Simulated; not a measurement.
# PdEr3C4, r2SCAN +U: a self-consistent calculation at fixed positions

Program: an electronic-structure code (development build), plane waves with its own PAW datasets. The cell is a known structure type with other elements put in, then strained and with its atoms displaced. It was generated, and needn't be a real material.

## Input

Lengths are in Å, energies in eV and positions fractional. Keys for the starting density, mixing and convergence are left out.

```yaml
crystal:
  lattice:
    - [0.040438, 4.42403, -0.025885]
    - [3.540584, 0.031091, 0.07911]
    - [1.64849, 2.263288, -6.490245]
  atoms:
    - { symbol: Pd, position: [0.996476, 0.512511, 0.996478] }
    - { symbol: Er, position: [0.491805, 0.0036, 0.002326] }
    - { symbol: Er, position: [0.808806, 0.823856, 0.377058] }
    - { symbol: Er, position: [0.19786, 0.1772, 0.627277] }
    - { symbol: C, position: [0.480668, 0.662488, 0.731083] }
    - { symbol: C, position: [0.765308, 0.611142, 0.755475] }
    - { symbol: C, position: [0.54573, 0.369836, 0.247793] }
    - { symbol: C, position: [0.216198, 0.384995, 0.25966] }
kpoints:
  mp_grid: { grid: [4, 5, 3], shift: [0.0, 0.5, 0.0] }
magnetization:
  spin_polarized: false
scf:
  occupations: { method: gaussian, width: 0.0968 }
hamiltonian:
  pseudopotentials: { kind: paw }
  xc: r2scan
  hubbard:
    projectors: all-electron-ortho-atomic
    sites:
      - { species: Er, l: f, u_eff: 2.1 }
      - { species: Pd, l: d, u_eff: 2.59 }
basis:
  ecutwfc: 500
```

## Result

- Free energy: -44280.0800 eV per cell, -5535.0100 eV per atom (its zero depends on the PAW datasets)
- Energy extrapolated to zero smearing: -44280.0691 eV per cell
- Valence electrons: 100
- k-points at the start of the run: 31
- Spin: not polarised

Electrons near each atom are the smooth valence density's integral over a sphere (radii in Å: Pd 1.40, Er 1.40, C 1.06). The spheres may overlap, only waves up to 11 Å⁻¹ are summed, and the values aren't ionic charges.

| Atom | Electrons |
|---|---|
| Pd 1 | 17.73 |
| Er 2 | 20.38 |
| Er 3 | 20.32 |
| Er 4 | 20.30 |
| C 5 | 4.34 |
| C 6 | 4.30 |
| C 7 | 4.15 |
| C 8 | 4.10 |

Eigenvalues of the Hubbard occupation matrices (for one spin):

- Pd 1 4d: 0.80 0.91 0.94 0.94 0.96
- Er 2 4f: 0.01 0.88 0.95 0.98 0.99 0.99 1.00
- Er 3 4f: 0.02 0.90 0.96 0.97 0.99 0.99 0.99
- Er 4 4f: 0.01 0.91 0.96 0.97 0.99 0.99 0.99

Long-wave Fourier components of the smooth valence density, as its integral over the cell times exp(-iG·r), in electrons:

| h k l | d, Å | Re | Im |
|---|---|---|---|
| 0 0 1 | 6.512 | 7.66 | 0.41 |
| 1 0 1 | 4.204 | 7.20 | -0.61 |
| 1 0 0 | 4.173 | 3.81 | -0.28 |
| 0 1 0 | 3.453 | 9.72 | 0.92 |
| 0 1 1 | 3.376 | 5.49 | 0.22 |
| 0 0 2 | 3.256 | 17.5 | -0.08 |
| 1 0 2 | 3.117 | -27.1 | 2.10 |
| 1 0 -1 | 3.080 | -25.8 | -0.15 |
| 0 1 -1 | 2.804 | -16.7 | 0.30 |
| 1 1 1 | 2.788 | 8.61 | -1.11 |
| 1 -1 0 | 2.738 | 6.85 | -2.44 |
| 0 1 2 | 2.685 | -15.0 | 0.19 |
| 1 1 0 | 2.588 | -41.6 | -0.19 |
| 1 -1 1 | 2.563 | -39.6 | -1.82 |

This state isn't known to be the ground state.
